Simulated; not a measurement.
# ZrI3OH2, r2SCAN: a self-consistent calculation at fixed positions

Program: an electronic-structure code (development build), plane waves with its own PAW datasets. The system is an isolated atom, molecule or cluster in a periodic box.

## Input

Lengths are in Å, energies in eV and positions fractional. Keys for the starting density, mixing and convergence are left out.

```yaml
crystal:
  lattice:
    - [12.914508, 0.0, 0.0]
    - [0.0, 12.914508, 0.0]
    - [0.0, 0.0, 12.914508]
  atoms:
    - { symbol: Zr, position: [0.5, 0.5, 0.5] }
    - { symbol: I, position: [0.638041731, 0.638041731, 0.638041731] }
    - { symbol: I, position: [0.638041731, 0.361958269, 0.361958269] }
    - { symbol: I, position: [0.361958269, 0.638041731, 0.361958269] }
    - { symbol: O, position: [0.397400389, 0.397400389, 0.602599611] }
    - { symbol: H, position: [0.395912358, 0.395912358, 0.677679451] }
    - { symbol: H, position: [0.346851152, 0.346851152, 0.579557038] }
kpoints:
  mp_grid: { grid: [1, 1, 1], shift: [0.0, 0.0, 0.0] }
magnetization:
  spin_polarized: false
scf:
  occupations: { method: fermi_dirac, width: 0.0164 }
  lower_state_search: "off"
hamiltonian:
  pseudopotentials: { kind: paw }
  xc: r2scan
basis:
  ecutwfc: 500
```

## Result

- Free energy: -27380.6362 eV per cell, -3911.5195 eV per atom (its zero depends on the PAW datasets)
- Energy extrapolated to zero smearing: -27380.6248 eV per cell
- Valence electrons: 71
- k-points at the start of the run: 1
- Spin: not polarised

Electrons near each atom are the smooth valence density's integral over a sphere (radii in Å: Zr 1.40, I 1.40, O 0.95, H 0.66). The spheres may overlap, only waves up to 11 Å⁻¹ are summed, and the values aren't ionic charges.

| Atom | Electrons |
|---|---|
| Zr 1 | 9.64 |
| I 2 | 15.04 |
| I 3 | 15.04 |
| I 4 | 15.04 |
| O 5 | 6.02 |
| H 6 | 1.02 |
| H 7 | 1.02 |

Long-wave Fourier components of the smooth valence density, as its integral over the cell times exp(-iG·r), in electrons:

| h k l | d, Å | Re | Im |
|---|---|---|---|
| 0 0 1 | 12.915 | -49.2 | -8.03 |
| 0 1 0 | 12.915 | -49.3 | 8.03 |
| 1 0 0 | 12.915 | -49.3 | 8.03 |
| 0 1 1 | 9.132 | 28.6 | -0.02 |
| 0 1 -1 | 9.132 | 41.8 | -8.76 |
| 1 0 1 | 9.132 | 28.6 | -0.02 |
| 1 0 -1 | 9.132 | 41.8 | -8.76 |
| 1 1 0 | 9.132 | 41.8 | -8.80 |
| 1 -1 0 | 9.132 | 28.8 | 0.00 |
| 1 1 1 | 7.456 | -22.3 | -20.0 |
| 1 1 -1 | 7.456 | -37.3 | 29.1 |
| 1 -1 1 | 7.456 | -22.4 | 20.1 |
| 1 -1 -1 | 7.456 | -22.4 | -20.1 |
| 0 0 2 | 6.457 | 3.95 | 8.19 |

This state isn't known to be the ground state.
